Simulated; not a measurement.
# Ba3Yb4O9, PBEsol: a self-consistent calculation at fixed positions

Program: an electronic-structure code (development build), plane waves with its own PAW datasets. The cell is strained, with displaced atoms. It was generated, and needn't be a real material.

## Input

Lengths are in Å, energies in eV and positions fractional. Keys for the starting density, mixing and convergence are left out.

```yaml
crystal:
  lattice:
    - [6.045717, -0.120675, 0.064168]
    - [-3.127366, 5.430034, 0.105362]
    - [0.157675, -3.362132, 8.271735]
  atoms:
    - { symbol: Ba, position: [0.024876, 0.002789, 0.007876] }
    - { symbol: Ba, position: [0.191891, 0.365546, 0.50383] }
    - { symbol: Ba, position: [0.554572, 0.145839, 0.774361] }
    - { symbol: Yb, position: [0.470362, 0.896498, 0.324579] }
    - { symbol: Yb, position: [0.845479, 0.740437, 0.611789] }
    - { symbol: Yb, position: [0.742584, 0.485993, 0.230245] }
    - { symbol: Yb, position: [0.310177, 0.629543, 0.923984] }
    - { symbol: O, position: [0.20565, 0.209617, 0.775661] }
    - { symbol: O, position: [0.588605, 0.756267, 0.773876] }
    - { symbol: O, position: [0.052729, 0.624502, 0.784449] }
    - { symbol: O, position: [0.077257, 0.724332, 0.449612] }
    - { symbol: O, position: [0.719206, 0.827034, 0.45045] }
    - { symbol: O, position: [0.63409, 0.371431, 0.463791] }
    - { symbol: O, position: [0.055544, 0.461541, 0.112211] }
    - { symbol: O, position: [0.640069, 0.720614, 0.121957] }
    - { symbol: O, position: [0.438245, 0.083424, 0.126792] }
kpoints:
  mp_grid: { grid: [4, 4, 2], shift: [0.5, 0.0, 0.5] }
magnetization:
  spin_polarized: false
scf:
  occupations: { method: fermi_dirac, width: 0.0403 }
  lower_state_search: "off"
hamiltonian:
  pseudopotentials: { kind: paw }
  xc: pbesol
basis:
  ecutwfc: 420
```

## Result

- Free energy: -77361.0899 eV per cell, -4835.0681 eV per atom (its zero depends on the PAW datasets)
- Energy extrapolated to zero smearing: -77360.9817 eV per cell
- Valence electrons: 180
- k-points at the start of the run: 16
- Spin: not polarised

Electrons near each atom are the smooth valence density's integral over a sphere (radii in Å: Ba 1.40, Yb 1.40, O 0.95). The spheres may overlap, only waves up to 11 Å⁻¹ are summed, and the values aren't ionic charges.

| Atom | Electrons |
|---|---|
| Ba 1 | 7.50 |
| Ba 2 | 7.37 |
| Ba 3 | 7.45 |
| Yb 4 | 22.05 |
| Yb 5 | 22.87 |
| Yb 6 | 22.24 |
| Yb 7 | 22.38 |
| O 8 | 5.62 |
| O 9 | 5.70 |
| O 10 | 5.65 |
| O 11 | 5.65 |
| O 12 | 5.70 |
| O 13 | 5.69 |
| O 14 | 5.58 |
| O 15 | 5.61 |
| O 16 | 5.64 |

Long-wave Fourier components of the smooth valence density, as its integral over the cell times exp(-iG·r), in electrons:

| h k l | d, Å | Re | Im |
|---|---|---|---|
| 0 0 1 | 8.354 | -4.17 | -8.98 |
| 1 -1 0 | 5.244 | -6.83 | -6.56 |
| 0 1 -1 | 5.187 | -3.50 | -9.31 |
| 1 0 0 | 5.113 | -15.6 | 12.6 |
| 0 1 0 | 5.025 | -19.2 | 47.5 |
| 1 -1 1 | 4.914 | -24.3 | 43.0 |
| 1 0 -1 | 4.710 | -23.5 | -47.9 |
| 0 0 2 | 4.177 | -10.6 | 6.39 |
| 1 -1 -1 | 4.083 | 0.84 | -2.81 |
| 1 0 1 | 4.080 | 13.1 | -6.08 |
| 0 1 -2 | 3.972 | 5.00 | -0.71 |
| 0 1 1 | 3.760 | -16.9 | -8.10 |
| 1 -1 2 | 3.649 | -15.1 | -12.0 |
| 1 0 -2 | 3.523 | -14.8 | 6.17 |

This state isn't known to be the ground state.
